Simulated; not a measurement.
# SmBPd3, r2SCAN +U: a self-consistent calculation at fixed positions

Program: an electronic-structure code (development build), plane waves with its own PAW datasets. The cell is strained, with displaced atoms. It was generated, and needn't be a real material.

## Input

Lengths are in Å, energies in eV and positions fractional. Keys for the starting density, mixing and convergence are left out.

```yaml
crystal:
  lattice:
    - [4.212539, 0.030531, -0.089594]
    - [0.030531, 4.186607, 0.027736]
    - [-0.089594, 0.027736, 4.225559]
  atoms:
    - { symbol: Sm, position: [0.978871, 0.979951, 0.975508] }
    - { symbol: B, position: [0.497968, 0.477827, 0.4821] }
    - { symbol: Pd, position: [0.993305, 0.520503, 0.512161] }
    - { symbol: Pd, position: [0.472874, 0.998038, 0.467528] }
    - { symbol: Pd, position: [0.512509, 0.472642, 0.024905] }
kpoints:
  mp_grid: { grid: [4, 4, 4], shift: [0.5, 0.5, 0.0] }
magnetization:
  spin_polarized: true
scf:
  occupations: { method: fermi_dirac }
hamiltonian:
  pseudopotentials: { kind: paw }
  xc: r2scan
  hubbard:
    projectors: all-electron-ortho-atomic
    sites:
      - { species: Pd, l: d, u_eff: 1.11 }
      - { species: Sm, l: f, u_eff: 4.4 }
basis:
  ecutwfc: 500
```

## Result

- Free energy: -29372.2379 eV per cell, -5874.4476 eV per atom (its zero depends on the PAW datasets)
- Energy extrapolated to zero smearing: -29372.1635 eV per cell
- Valence electrons: 73
- k-points at the start of the run: 32
- Spin: collinear
- Total spin moment of the cell: about 5.8 μB

Electrons near each atom are the smooth valence density's integral over a sphere (radii in Å: Sm 1.40, B 1.15, Pd 1.40). The spheres may overlap, only waves up to 11 Å⁻¹ are summed, and the values aren't ionic charges. The spin moments are the program's own, from other spheres that don't overlap.

| Atom | Electrons | Spin moment, μB |
|---|---|---|
| Sm 1 | 13.87 | 5.51 |
| B 2 | 3.37 | 0.01 |
| Pd 3 | 17.66 | -0.01 |
| Pd 4 | 17.69 | 0.00 |
| Pd 5 | 17.71 | -0.01 |

Long-wave Fourier components of the smooth valence density, as its integral over the cell times exp(-iG·r), in electrons:

| h k l | d, Å | Re | Im |
|---|---|---|---|
| 0 0 1 | 4.222 | -4.95 | -2.54 |
| 1 0 0 | 4.209 | -4.85 | 0.78 |
| 0 1 0 | 4.186 | -4.72 | 0.70 |
| 1 0 -1 | 3.047 | -1.50 | -3.07 |
| 0 1 1 | 2.993 | -1.98 | -2.30 |
| 1 1 0 | 2.991 | -1.75 | 2.43 |
| 0 1 -1 | 2.953 | -0.81 | -2.35 |
| 1 -1 0 | 2.946 | -1.72 | -6.77 |
| 1 0 1 | 2.920 | -2.49 | 9.85 |
| 1 1 -1 | 2.464 | 34.9 | 2.81 |
| 1 -1 -1 | 2.462 | 34.8 | 0.25 |
| 1 1 1 | 2.417 | 33.1 | 3.92 |
| 1 -1 1 | 2.373 | 32.3 | 1.56 |
| 0 0 2 | 2.111 | 28.8 | 1.32 |

This state isn't known to be the ground state. An open f shell has many self-consistent states, and a run often ends in a higher one.
